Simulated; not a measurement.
# CsCdBr3Cl, PBE: a self-consistent calculation at fixed positions

Program: an electronic-structure code (development build), plane waves with its own PAW datasets. The cell is a crystal's, with a point defect. It was generated, and needn't be a real material.

## Input

Lengths are in Å, energies in eV and positions fractional. Keys for the starting density, mixing and convergence are left out.

```yaml
crystal:
  lattice:
    - [5.428088, -0.024296, 0.036131]
    - [-0.024296, 5.473241, -0.014555]
    - [0.036131, -0.014555, 5.442816]
  atoms:
    - { symbol: Cs, position: [0.990296, 0.002561, 0.988931] }
    - { symbol: Cd, position: [0.513472, 0.516104, 0.518613] }
    - { symbol: Br, position: [0.992238, 0.523052, 0.513074] }
    - { symbol: Br, position: [0.501261, 0.005616, 0.479228] }
    - { symbol: Br, position: [0.508686, 0.502766, 0.976622] }
    - { symbol: Cl, position: [0.506987, 0.190897, 0.18042] }
kpoints:
  mp_grid: { grid: [4, 4, 4], shift: [0.0, 0.0, 0.0] }
magnetization:
  spin_polarized: false
scf:
  occupations: { method: fermi_dirac }
  lower_state_search: "off"
hamiltonian:
  pseudopotentials: { kind: paw }
  xc: pbe
basis:
  ecutwfc: 420
```

## Result

- Free energy: -23352.4891 eV per cell, -3892.0815 eV per atom (its zero depends on the PAW datasets)
- Energy extrapolated to zero smearing: -23352.4664 eV per cell
- Valence electrons: 57
- k-points at the start of the run: 36
- Spin: not polarised

Electrons near each atom are the smooth valence density's integral over a sphere (radii in Å: Cs 1.40, Cd 1.40, Br 1.40, Cl 1.28). The spheres may overlap, only waves up to 11 Å⁻¹ are summed, and the values aren't ionic charges.

| Atom | Electrons |
|---|---|
| Cs 1 | 6.71 |
| Cd 2 | 18.94 |
| Br 3 | 6.14 |
| Br 4 | 6.67 |
| Br 5 | 6.53 |
| Cl 6 | 7.01 |

Long-wave Fourier components of the smooth valence density, as its integral over the cell times exp(-iG·r), in electrons:

| h k l | d, Å | Re | Im |
|---|---|---|---|
| 0 1 0 | 5.473 | -14.6 | -2.82 |
| 0 0 1 | 5.442 | -14.2 | -2.04 |
| 1 0 0 | 5.428 | -22.0 | 2.68 |
| 1 -1 0 | 3.871 | 14.0 | -4.58 |
| 0 1 -1 | 3.869 | 20.6 | 0.63 |
| 1 0 1 | 3.869 | 13.6 | 1.92 |
| 0 1 1 | 3.849 | 12.4 | -8.21 |
| 1 1 0 | 3.837 | 14.0 | 1.88 |
| 1 0 -1 | 3.818 | 13.6 | -3.78 |
| 1 -1 1 | 3.174 | -4.95 | 3.00 |
| 1 1 1 | 3.144 | 1.86 | 6.99 |
| 1 -1 -1 | 3.135 | 0.97 | -4.60 |
| 1 1 -1 | 3.127 | -5.11 | 0.03 |
| 0 2 0 | 2.736 | 19.5 | -5.64 |

This state isn't known to be the ground state.
